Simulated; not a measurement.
# Ba2O6PbOs, r2SCAN: a self-consistent calculation at fixed positions

Program: an electronic-structure code (development build), plane waves with its own PAW datasets. The cell is a known structure type with other elements put in, then strained and with its atoms displaced. It was generated, and needn't be a real material.

## Input

Lengths are in Å, energies in eV and positions fractional. Keys for the starting density, mixing and convergence are left out.

```yaml
crystal:
  lattice:
    - [-0.01858, 4.317747, 4.35771]
    - [4.286919, -0.031557, 4.370688]
    - [4.269967, 4.313773, -0.014605]
  atoms:
    - { symbol: Ba, position: [0.249942, 0.247381, 0.256553] }
    - { symbol: Ba, position: [0.742916, 0.742413, 0.761555] }
    - { symbol: O, position: [0.77855, 0.232871, 0.225933] }
    - { symbol: O, position: [0.225355, 0.786479, 0.221873] }
    - { symbol: O, position: [0.229287, 0.782613, 0.758315] }
    - { symbol: O, position: [0.780067, 0.221194, 0.777346] }
    - { symbol: O, position: [0.232644, 0.221357, 0.776246] }
    - { symbol: O, position: [0.773179, 0.774549, 0.230658] }
    - { symbol: Pb, position: [0.485114, 0.505884, 0.502988] }
    - { symbol: Os, position: [0.995503, 0.009791, 0.998091] }
kpoints:
  mp_grid: { grid: [4, 4, 4], shift: [0.5, 0.0, 0.5] }
magnetization:
  spin_polarized: false
scf:
  occupations: { method: fermi_dirac, width: 0.0255 }
  lower_state_search: "off"
hamiltonian:
  pseudopotentials: { kind: paw }
  xc: r2scan
basis:
  ecutwfc: 500
```

## Result

- Free energy: -38662.3491 eV per cell, -3866.2349 eV per atom (its zero depends on the PAW datasets)
- Energy extrapolated to zero smearing: -38662.3386 eV per cell
- Valence electrons: 86
- k-points at the start of the run: 32
- Spin: not polarised

Electrons near each atom are the smooth valence density's integral over a sphere (radii in Å: Ba 1.40, O 0.95, Pb 1.40, Os 1.40). The spheres may overlap, only waves up to 11 Å⁻¹ are summed, and the values aren't ionic charges.

| Atom | Electrons |
|---|---|
| Ba 1 | 7.30 |
| Ba 2 | 7.30 |
| O 3 | 5.69 |
| O 4 | 5.68 |
| O 5 | 5.68 |
| O 6 | 5.70 |
| O 7 | 5.68 |
| O 8 | 5.65 |
| Pb 9 | 12.02 |
| Os 10 | 15.49 |

Long-wave Fourier components of the smooth valence density, as its integral over the cell times exp(-iG·r), in electrons:

| h k l | d, Å | Re | Im |
|---|---|---|---|
| 0 1 0 | 5.023 | 7.34 | -0.44 |
| 1 0 0 | 5.004 | 6.49 | -0.78 |
| 0 0 1 | 4.997 | 6.55 | 0.35 |
| 1 1 1 | 4.975 | 6.36 | -0.79 |
| 1 1 0 | 4.371 | 21.4 | -1.62 |
| 1 0 1 | 4.331 | 21.7 | 1.56 |
| 0 1 1 | 4.288 | 21.3 | -1.16 |
| 0 1 -1 | 3.087 | 15.6 | -1.14 |
| 2 1 1 | 3.067 | 15.2 | 1.65 |
| 1 0 -1 | 3.062 | 15.0 | 2.01 |
| 1 2 1 | 3.060 | 15.2 | -0.32 |
| 1 -1 0 | 3.060 | 15.4 | 1.14 |
| 1 1 2 | 3.035 | 14.9 | -0.72 |
| 1 2 0 | 2.635 | 0.91 | -1.14 |

This state isn't known to be the ground state.
